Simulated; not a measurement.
# Sb2CdS4, LDA: a self-consistent calculation at fixed positions

Program: an electronic-structure code (development build), plane waves with its own PAW datasets. The cell is a known structure type with other elements put in, at an estimated volume. It was generated, and needn't be a real material.

## Input

Lengths are in Å, energies in eV and positions fractional. Keys for the starting density, mixing and convergence are left out.

```yaml
crystal:
  lattice:
    - [0.0, 5.824906, 0.0]
    - [5.824906, 0.0, 0.0]
    - [2.912453, 2.912453, -5.261845]
  atoms:
    - { symbol: Sb, position: [0.5, 0.5, 0.0] }
    - { symbol: Sb, position: [0.75, 0.25, 0.5] }
    - { symbol: Cd, position: [0.0, 0.0, 0.0] }
    - { symbol: S, position: [0.4, 0.41, 0.72] }
    - { symbol: S, position: [0.59, 0.12, 0.28] }
    - { symbol: S, position: [0.88, 0.87, 0.72] }
    - { symbol: S, position: [0.13, 0.6, 0.28] }
kpoints:
  mp_grid: { grid: [4, 4, 4], shift: [0.0, 0.0, 0.5] }
magnetization:
  spin_polarized: false
scf:
  occupations: { method: fermi_dirac }
  lower_state_search: "off"
hamiltonian:
  pseudopotentials: { kind: paw }
  xc: lda
basis:
  ecutwfc: 420
```

## Result

- Free energy: -24266.2914 eV per cell, -3466.6131 eV per atom (its zero depends on the PAW datasets)
- Energy extrapolated to zero smearing: -24266.2622 eV per cell
- Valence electrons: 74
- k-points at the start of the run: 12
- Spin: not polarised

Electrons near each atom are the smooth valence density's integral over a sphere (radii in Å: Sb 1.40, Cd 1.40, S 1.32). The spheres may overlap, only waves up to 11 Å⁻¹ are summed, and the values aren't ionic charges.

| Atom | Electrons |
|---|---|
| Sb 1 | 13.27 |
| Sb 2 | 13.34 |
| Cd 3 | 18.66 |
| S 4 | 5.38 |
| S 5 | 5.38 |
| S 6 | 5.38 |
| S 7 | 5.38 |

Long-wave Fourier components of the smooth valence density, as its integral over the cell times exp(-iG·r), in electrons:

| h k l | d, Å | Re | Im |
|---|---|---|---|
| 0 0 1 | 5.262 | 13.7 | 0.00 |
| 0 1 0 | 5.096 | 3.97 | -11.5 |
| 0 1 1 | 5.096 | 3.97 | 11.5 |
| 1 0 0 | 5.096 | 3.97 | 11.5 |
| 1 0 1 | 5.096 | 3.97 | -11.5 |
| 1 1 1 | 4.119 | 15.9 | 0.00 |
| 1 -1 0 | 4.119 | 15.9 | 0.00 |
| 1 1 0 | 3.243 | 32.8 | 11.6 |
| 1 1 2 | 3.243 | 32.8 | -11.6 |
| 1 -1 1 | 3.243 | 32.8 | 11.6 |
| 1 -1 -1 | 3.243 | 32.8 | -11.6 |
| 0 1 2 | 3.005 | 5.47 | -8.93 |
| 0 1 -1 | 3.005 | 5.47 | 8.93 |
| 1 0 2 | 3.005 | 5.47 | 8.93 |

This state isn't known to be the ground state.
